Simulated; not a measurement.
# CeH2, a composed functional: a self-consistent calculation at fixed positions

Program: an electronic-structure code (development build), plane waves with its own PAW datasets. The cell is strained, with displaced atoms. It was generated, and needn't be a real material.

## Input

Lengths are in Å, energies in eV and positions fractional. Keys for the starting density, mixing and convergence are left out.

```yaml
crystal:
  lattice:
    - [-0.014685, 2.669154, 2.725537]
    - [2.855633, -0.144853, 2.855705]
    - [2.793045, 2.736734, -0.082265]
  atoms:
    - { symbol: Ce, position: [0.100044, 0.949116, 0.029573] }
    - { symbol: H, position: [0.161045, 0.327632, 0.267332] }
    - { symbol: H, position: [0.643844, 0.781352, 0.777127] }
kpoints:
  mp_grid: { grid: [4, 3, 3], shift: [0, 0, 0] }
magnetization:
  spin_polarized: false
scf:
  occupations: { method: gaussian, width: 0.0124 }
hamiltonian:
  pseudopotentials: { kind: paw }
  xc:
    exchange: pbe
    correlation: pbe
    exx: [{ coeff: 0.18, omega: 1.198 }, { coeff: 0.096 }]
basis:
  ecutwfc: 420
```

## Result

The hybrid ran on the mesh above. Its free energy and density were then corrected to a 6×5×6 mesh, by adding the change that a PBE run showed between the two meshes.

- Free energy: -6608.9114 eV per cell, -2202.9705 eV per atom (its zero depends on the PAW datasets)
- Valence electrons: 14
- k-points at the start of the run: 19
- Spin: not polarised

Electrons near each atom are the smooth valence density's integral over a sphere (radii in Å: Ce 1.40, H 0.66). The spheres may overlap, only waves up to 11 Å⁻¹ are summed, and the values aren't ionic charges.

| Atom | Electrons |
|---|---|
| Ce 1 | 9.35 |
| H 2 | 0.67 |
| H 3 | 0.76 |

Long-wave Fourier components of the smooth valence density, as its integral over the cell times exp(-iG·r), in electrons:

| h k l | d, Å | Re | Im |
|---|---|---|---|
| 0 1 0 | 3.378 | 4.87 | 1.77 |
| 0 0 1 | 3.280 | 5.11 | -0.95 |
| 1 0 0 | 3.175 | 3.82 | -2.91 |
| 1 1 1 | 3.151 | 4.51 | -2.25 |
| 0 1 1 | 2.831 | 2.80 | 1.23 |
| 1 1 0 | 2.825 | 2.53 | -1.62 |
| 1 0 1 | 2.769 | 1.45 | -3.58 |
| 0 1 -1 | 2.057 | 2.56 | 0.64 |
| 1 2 1 | 2.015 | 2.54 | -0.49 |
| 1 -1 0 | 2.006 | 1.48 | -0.43 |
| 1 0 -1 | 1.984 | 2.06 | 0.03 |
| 1 1 2 | 1.954 | 2.04 | -0.89 |
| 2 1 1 | 1.907 | 1.17 | -0.44 |
| 1 2 0 | 1.750 | 0.94 | -0.06 |

This state isn't known to be the ground state.
